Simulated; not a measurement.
# Zn2Cr4S8, PBE: a self-consistent calculation at fixed positions

Program: an electronic-structure code (development build), plane waves with its own PAW datasets. The cell is disordered. It was generated, and needn't be a real material.

## Input

Lengths are in Å, energies in eV and positions fractional. Keys for the starting density, mixing and convergence are left out.

```yaml
crystal:
  lattice:
    - [6.725217, -0.621532, -0.046672]
    - [-0.278081, 6.326638, 0.44169]
    - [-0.894141, 0.462841, 6.403735]
  atoms:
    - { symbol: Zn, position: [0.778459, 0.465096, 0.917212] }
    - { symbol: Zn, position: [0.46131, 0.27419, 0.672273] }
    - { symbol: Cr, position: [0.404007, 0.624788, 0.369472] }
    - { symbol: Cr, position: [0.307182, 0.517966, 0.92713] }
    - { symbol: Cr, position: [0.060402, 0.296774, 0.252088] }
    - { symbol: Cr, position: [0.410011, 0.963611, 0.016353] }
    - { symbol: S, position: [0.257418, 0.9681, 0.472178] }
    - { symbol: S, position: [0.807338, 0.949727, 0.391263] }
    - { symbol: S, position: [0.600997, 0.90419, 0.688003] }
    - { symbol: S, position: [0.881321, 0.863058, 0.994773] }
    - { symbol: S, position: [0.008045, 0.696445, 0.648556] }
    - { symbol: S, position: [0.545645, 0.225087, 0.30659] }
    - { symbol: S, position: [0.092298, 0.102742, 0.744118] }
    - { symbol: S, position: [0.836427, 0.338649, 0.563017] }
kpoints:
  mp_grid: { grid: [3, 3, 3], shift: [0.0, 0.0, 0.0] }
magnetization:
  spin_polarized: false
scf:
  occupations: { method: gaussian, width: 0.0432 }
  lower_state_search: "off"
hamiltonian:
  pseudopotentials: { kind: paw }
  xc: pbe
basis:
  ecutwfc: 420
```

## Result

- Free energy: -27348.6658 eV per cell, -1953.4761 eV per atom (its zero depends on the PAW datasets)
- Energy extrapolated to zero smearing: -27348.6522 eV per cell
- Valence electrons: 128
- k-points at the start of the run: 14
- Spin: not polarised

Electrons near each atom are the smooth valence density's integral over a sphere (radii in Å: Zn 1.40, Cr 1.40, S 1.32). The spheres may overlap, only waves up to 11 Å⁻¹ are summed, and the values aren't ionic charges.

| Atom | Electrons |
|---|---|
| Zn 1 | 11.00 |
| Zn 2 | 11.26 |
| Cr 3 | 12.75 |
| Cr 4 | 12.72 |
| Cr 5 | 12.75 |
| Cr 6 | 12.79 |
| S 7 | 5.20 |
| S 8 | 5.13 |
| S 9 | 5.15 |
| S 10 | 5.03 |
| S 11 | 5.15 |
| S 12 | 5.16 |
| S 13 | 5.16 |
| S 14 | 5.20 |

Long-wave Fourier components of the smooth valence density, as its integral over the cell times exp(-iG·r), in electrons:

| h k l | d, Å | Re | Im |
|---|---|---|---|
| 1 0 0 | 6.631 | -14.3 | -13.6 |
| 0 0 1 | 6.356 | 4.42 | 4.40 |
| 0 1 0 | 6.237 | -7.82 | -10.2 |
| 1 0 -1 | 4.929 | 5.59 | 2.52 |
| 1 -1 0 | 4.833 | -4.08 | 6.94 |
| 0 1 1 | 4.768 | -4.56 | 1.88 |
| 1 0 1 | 4.310 | -6.70 | -6.92 |
| 1 1 0 | 4.301 | 0.03 | -4.09 |
| 1 -1 -1 | 4.273 | -30.0 | -3.82 |
| 0 1 -1 | 4.191 | -4.58 | 6.10 |
| 1 1 1 | 3.565 | -21.1 | -7.69 |
| 1 1 -1 | 3.559 | 2.12 | -4.85 |
| 1 -1 1 | 3.527 | 15.6 | -0.86 |
| 2 0 0 | 3.316 | 8.07 | 25.6 |

This state isn't known to be the ground state.
